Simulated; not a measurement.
# Ba2Ti2O6, PBE +U: a self-consistent calculation at fixed positions

Program: an electronic-structure code (development build), plane waves with its own PAW datasets. The cell matches entry 9014273 of the Crystallography Open Database, at 0.974 times its volume per atom.

## Input

Lengths are in Å, energies in eV and positions fractional. Keys for the starting density, mixing and convergence are left out.

```yaml
crystal:
  lattice:
    - [3.95118752, 3.95118752, 0.0]
    - [3.95118752, -3.95118752, 0.0]
    - [0.0, 0.0, 3.99083817]
  atoms:
    - { symbol: Ba, position: [0.0, 0.0, 0.0] }
    - { symbol: Ba, position: [0.5, 0.5, 0.0] }
    - { symbol: Ti, position: [0.0, 0.5, 0.265], spin: 1.0 }
    - { symbol: Ti, position: [0.5, 0.0, 0.265], spin: 1.0 }
    - { symbol: O, position: [0.0, 0.5, 0.977] }
    - { symbol: O, position: [0.5, 0.0, 0.977] }
    - { symbol: O, position: [0.25, 0.25, 0.236] }
    - { symbol: O, position: [0.75, 0.75, 0.236] }
    - { symbol: O, position: [0.25, 0.75, 0.236] }
    - { symbol: O, position: [0.75, 0.25, 0.236] }
kpoints:
  mp_grid: { grid: [3, 3, 5], shift: [0.5, 0.5, 0.0] }
magnetization:
  spin_polarized: true
scf:
  occupations: { method: fermi_dirac }
  lower_state_search: "off"
hamiltonian:
  pseudopotentials: { kind: paw }
  xc: pbe
  hubbard:
    projectors: all-electron-ortho-atomic
    sites: [{ species: Ti, l: d, u: 7.79, j: 0.41 }]
basis:
  ecutwfc: 420
```

## Result

- Free energy: -20267.2043 eV per cell, -2026.7204 eV per atom (its zero depends on the PAW datasets)
- Energy extrapolated to zero smearing: -20267.2043 eV per cell
- Valence electrons: 80
- k-points at the start of the run: 9
- Spin: collinear, with every site's spin moment under 0.01 μB

Electrons near each atom are the smooth valence density's integral over a sphere (radii in Å: Ba 1.40, Ti 1.40, O 0.95). The spheres may overlap, only waves up to 11 Å⁻¹ are summed, and the values aren't ionic charges.

| Atom | Electrons |
|---|---|
| Ba 1 | 8.05 |
| Ba 2 | 8.05 |
| Ti 3 | 15.56 |
| Ti 4 | 15.56 |
| O 5 | 7.44 |
| O 6 | 7.44 |
| O 7 | 5.94 |
| O 8 | 5.94 |
| O 9 | 5.94 |
| O 10 | 5.94 |

Long-wave Fourier components of the smooth valence density, as its integral over the cell times exp(-iG·r), in electrons:

| h k l | d, Å | Re | Im |
|---|---|---|---|
| 0 0 1 | 3.991 | 20.9 | -36.8 |
| 1 1 0 | 3.951 | -16.9 | 0.00 |
| 1 -1 0 | 3.951 | -16.9 | 0.00 |
| 1 1 1 | 2.808 | -0.85 | 12.8 |
| 1 1 -1 | 2.808 | -0.85 | -12.8 |
| 1 -1 1 | 2.808 | -0.85 | 12.8 |
| 1 -1 -1 | 2.808 | -0.85 | -12.8 |
| 0 2 0 | 2.794 | 11.1 | 0.00 |
| 2 0 0 | 2.794 | 11.1 | 0.00 |
| 0 2 1 | 2.289 | 8.22 | 4.15 |
| 0 2 -1 | 2.289 | 8.22 | -4.15 |
| 2 0 1 | 2.289 | 8.22 | 4.15 |
| 2 0 -1 | 2.289 | 8.22 | -4.15 |
| 0 0 2 | 1.995 | -13.7 | 1.85 |

This state isn't known to be the ground state.
